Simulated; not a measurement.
# LiCo, PBE: a self-consistent calculation at fixed positions

Program: an electronic-structure code (development build), plane waves with its own PAW datasets. The cell is a known structure type with other elements put in, at an estimated volume. It was generated, and needn't be a real material.

## Input

Lengths are in Å, energies in eV and positions fractional. Keys for the starting density, mixing and convergence are left out.

```yaml
crystal:
  lattice:
    - [0.0, 2.200316, 2.200316]
    - [2.200316, 0.0, 2.200316]
    - [2.200316, 2.200316, 0.0]
  atoms:
    - { symbol: Li, position: [0.0, 0.0, 0.0] }
    - { symbol: Co, position: [0.5, 0.5, 0.5] }
kpoints:
  mp_grid: { grid: [7, 7, 7], shift: [0.0, 0.0, 0.0] }
magnetization:
  spin_polarized: false
scf:
  occupations: { method: fermi_dirac, width: 0.0429 }
  lower_state_search: "off"
hamiltonian:
  pseudopotentials: { kind: paw }
  xc: pbe
basis:
  ecutwfc: 420
```

## Result

- Free energy: -5328.7444 eV per cell, -2664.3722 eV per atom (its zero depends on the PAW datasets)
- Energy extrapolated to zero smearing: -5328.7263 eV per cell
- Valence electrons: 20
- k-points at the start of the run: 20
- Spin: not polarised

Electrons near each atom are the smooth valence density's integral over a sphere (radii in Å: Li 1.40, Co 1.39). The spheres may overlap, only waves up to 11 Å⁻¹ are summed, and the values aren't ionic charges.

| Atom | Electrons |
|---|---|
| Li 1 | 3.96 |
| Co 2 | 16.59 |

Long-wave Fourier components of the smooth valence density, as its integral over the cell times exp(-iG·r), in electrons:

| h k l | d, Å | Re | Im |
|---|---|---|---|
| 0 0 1 | 2.541 | -9.72 | 0.00 |
| 0 1 0 | 2.541 | -9.72 | 0.00 |
| 1 0 0 | 2.541 | -9.72 | 0.00 |
| 1 1 1 | 2.541 | -9.72 | 0.00 |
| 0 1 1 | 2.200 | 11.9 | 0.00 |
| 1 0 1 | 2.200 | 11.9 | 0.00 |
| 1 1 0 | 2.200 | 11.9 | 0.00 |
| 0 1 -1 | 1.556 | 8.73 | 0.00 |
| 1 0 -1 | 1.556 | 8.73 | 0.00 |
| 1 1 2 | 1.556 | 8.73 | 0.00 |
| 1 -1 0 | 1.556 | 8.73 | 0.00 |
| 1 2 1 | 1.556 | 8.73 | 0.00 |
| 2 1 1 | 1.556 | 8.73 | 0.00 |
| 1 1 -1 | 1.327 | -4.95 | 0.00 |

This state isn't known to be the ground state.
